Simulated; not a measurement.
# Si4Cu4Nb5, a composed functional: a self-consistent calculation at fixed positions

Program: an electronic-structure code (development build), plane waves with its own PAW datasets. The cell is strained, with displaced atoms. It was generated, and needn't be a real material.

## Input

Lengths are in Å, energies in eV and positions fractional. Keys for the starting density, mixing and convergence are left out.

```yaml
crystal:
  lattice:
    - [-0.098437, -0.029465, 3.551119]
    - [4.864219, -5.054466, 1.677948]
    - [4.918757, 5.010567, -1.956571]
  atoms:
    - { symbol: Si, position: [0.317498, 0.202123, 0.718405] }
    - { symbol: Si, position: [0.376836, 0.364078, 0.210048] }
    - { symbol: Si, position: [0.818875, 0.801763, 0.322717] }
    - { symbol: Si, position: [0.597232, 0.692267, 0.826294] }
    - { symbol: Cu, position: [0.437784, 0.703789, 0.4957] }
    - { symbol: Cu, position: [0.090977, 0.520626, 0.665221] }
    - { symbol: Cu, position: [0.58503, 0.327597, 0.519351] }
    - { symbol: Cu, position: [0.951191, 0.496469, 0.29523] }
    - { symbol: Nb, position: [0.11063, 0.079017, 0.323648] }
    - { symbol: Nb, position: [0.267873, 0.665511, 0.076356] }
    - { symbol: Nb, position: [0.902163, 0.923429, 0.707152] }
    - { symbol: Nb, position: [0.793161, 0.359623, 0.924279] }
    - { symbol: Nb, position: [0.500862, 0.997074, 0.00093] }
kpoints:
  mp_grid: { grid: [5, 3, 3], shift: [0.0, 0.0, 0.5] }
magnetization:
  spin_polarized: false
scf:
  occupations: { method: fermi_dirac, width: 0.0208 }
  lower_state_search: "off"
hamiltonian:
  pseudopotentials: { kind: paw }
  xc: { exchange: r2scan, correlation: pbe }
basis:
  ecutwfc: 500
```

## Result

- Free energy: -51895.9558 eV per cell, -3991.9966 eV per atom (its zero depends on the PAW datasets)
- Energy extrapolated to zero smearing: -51895.9538 eV per cell
- Valence electrons: 157
- k-points at the start of the run: 23
- Spin: not polarised

Electrons near each atom are the smooth valence density's integral over a sphere (radii in Å: Si 1.40, Cu 1.40, Nb 1.40). The spheres may overlap, only waves up to 11 Å⁻¹ are summed, and the values aren't ionic charges.

| Atom | Electrons |
|---|---|
| Si 1 | 4.17 |
| Si 2 | 5.00 |
| Si 3 | 4.27 |
| Si 4 | 4.38 |
| Cu 5 | 19.29 |
| Cu 6 | 19.21 |
| Cu 7 | 19.19 |
| Cu 8 | 19.77 |
| Nb 9 | 11.32 |
| Nb 10 | 11.78 |
| Nb 11 | 11.54 |
| Nb 12 | 11.65 |
| Nb 13 | 11.65 |

Long-wave Fourier components of the smooth valence density, as its integral over the cell times exp(-iG·r), in electrons:

| h k l | d, Å | Re | Im |
|---|---|---|---|
| 0 1 0 | 7.034 | -32.1 | 4.91 |
| 0 0 1 | 6.967 | -26.2 | 0.62 |
| 0 1 -1 | 5.017 | 19.0 | -2.32 |
| 0 1 1 | 4.886 | 17.8 | 1.38 |
| 0 2 0 | 3.517 | 16.3 | 2.77 |
| 0 0 2 | 3.484 | 10.7 | -4.77 |
| 1 0 -1 | 3.396 | 9.10 | 4.92 |
| 1 1 -1 | 3.362 | 7.88 | -6.15 |
| 1 0 0 | 3.326 | 3.44 | -2.58 |
| 1 1 0 | 3.275 | 3.54 | -1.17 |
| 0 2 -1 | 3.174 | 21.2 | 1.47 |
| 0 1 -2 | 3.155 | -6.76 | -6.53 |
| 0 2 1 | 3.107 | -1.92 | -2.50 |
| 0 1 2 | 3.089 | 11.2 | 8.55 |

This state isn't known to be the ground state.
